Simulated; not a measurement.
# Hg3Sm2Au2, PBE: a self-consistent calculation at fixed positions

Program: an electronic-structure code (development build), plane waves with its own PAW datasets. The cell is a crystal's, with a point defect. It was generated, and needn't be a real material.

## Input

Lengths are in Å, energies in eV and positions fractional. Keys for the starting density, mixing and convergence are left out.

```yaml
crystal:
  lattice:
    - [4.454357, -0.042389, -0.02381]
    - [-0.042389, 4.356808, -0.038177]
    - [-0.050462, -0.080912, 9.445332]
  atoms:
    - { symbol: Hg, position: [0.274417, 0.241953, 0.819712] }
    - { symbol: Sm, position: [0.735064, 0.721193, 0.765185] }
    - { symbol: Sm, position: [0.24938, 0.24263, 0.247409] }
    - { symbol: Hg, position: [0.754401, 0.263485, 0.497374] }
    - { symbol: Hg, position: [0.239512, 0.731017, 0.50279] }
    - { symbol: Au, position: [0.751214, 0.241109, 0.994252] }
    - { symbol: Au, position: [0.2769, 0.75329, 0.999709] }
kpoints:
  mp_grid: { grid: [4, 4, 2], shift: [0.0, 0.0, 0.0] }
magnetization:
  spin_polarized: false
scf:
  occupations: { method: fermi_dirac }
  lower_state_search: "off"
hamiltonian:
  pseudopotentials: { kind: paw }
  xc: pbe
basis:
  ecutwfc: 420
```

## Result

- Free energy: -84221.1861 eV per cell, -12031.5980 eV per atom (its zero depends on the PAW datasets)
- Energy extrapolated to zero smearing: -84220.3046 eV per cell
- Valence electrons: 130
- k-points at the start of the run: 20
- Spin: not polarised

Electrons near each atom are the smooth valence density's integral over a sphere (radii in Å: Hg 1.40, Sm 1.40, Au 1.40). The spheres may overlap, only waves up to 11 Å⁻¹ are summed, and the values aren't ionic charges.

| Atom | Electrons |
|---|---|
| Hg 1 | 18.77 |
| Sm 2 | 13.73 |
| Sm 3 | 13.62 |
| Hg 4 | 18.60 |
| Hg 5 | 18.60 |
| Au 6 | 17.87 |
| Au 7 | 17.87 |

Long-wave Fourier components of the smooth valence density, as its integral over the cell times exp(-iG·r), in electrons:

| h k l | d, Å | Re | Im |
|---|---|---|---|
| 0 0 1 | 9.444 | 7.85 | 17.8 |
| 0 0 2 | 4.722 | 29.4 | 15.5 |
| 1 0 0 | 4.454 | -4.43 | -15.5 |
| 0 1 0 | 4.356 | -2.83 | -15.9 |
| 1 0 -1 | 4.045 | 3.30 | -2.11 |
| 1 0 1 | 4.011 | -12.8 | -8.42 |
| 0 1 -1 | 3.982 | 12.1 | -3.66 |
| 0 1 1 | 3.929 | -3.37 | -7.09 |
| 1 0 -2 | 3.258 | -4.82 | 10.6 |
| 0 1 -2 | 3.230 | -10.8 | 8.55 |
| 1 0 2 | 3.222 | 7.53 | 7.02 |
| 0 1 2 | 3.174 | 8.76 | 8.92 |
| 0 0 3 | 3.148 | -17.2 | -1.75 |
| 1 -1 0 | 3.145 | -19.3 | -1.27 |

This state isn't known to be the ground state.
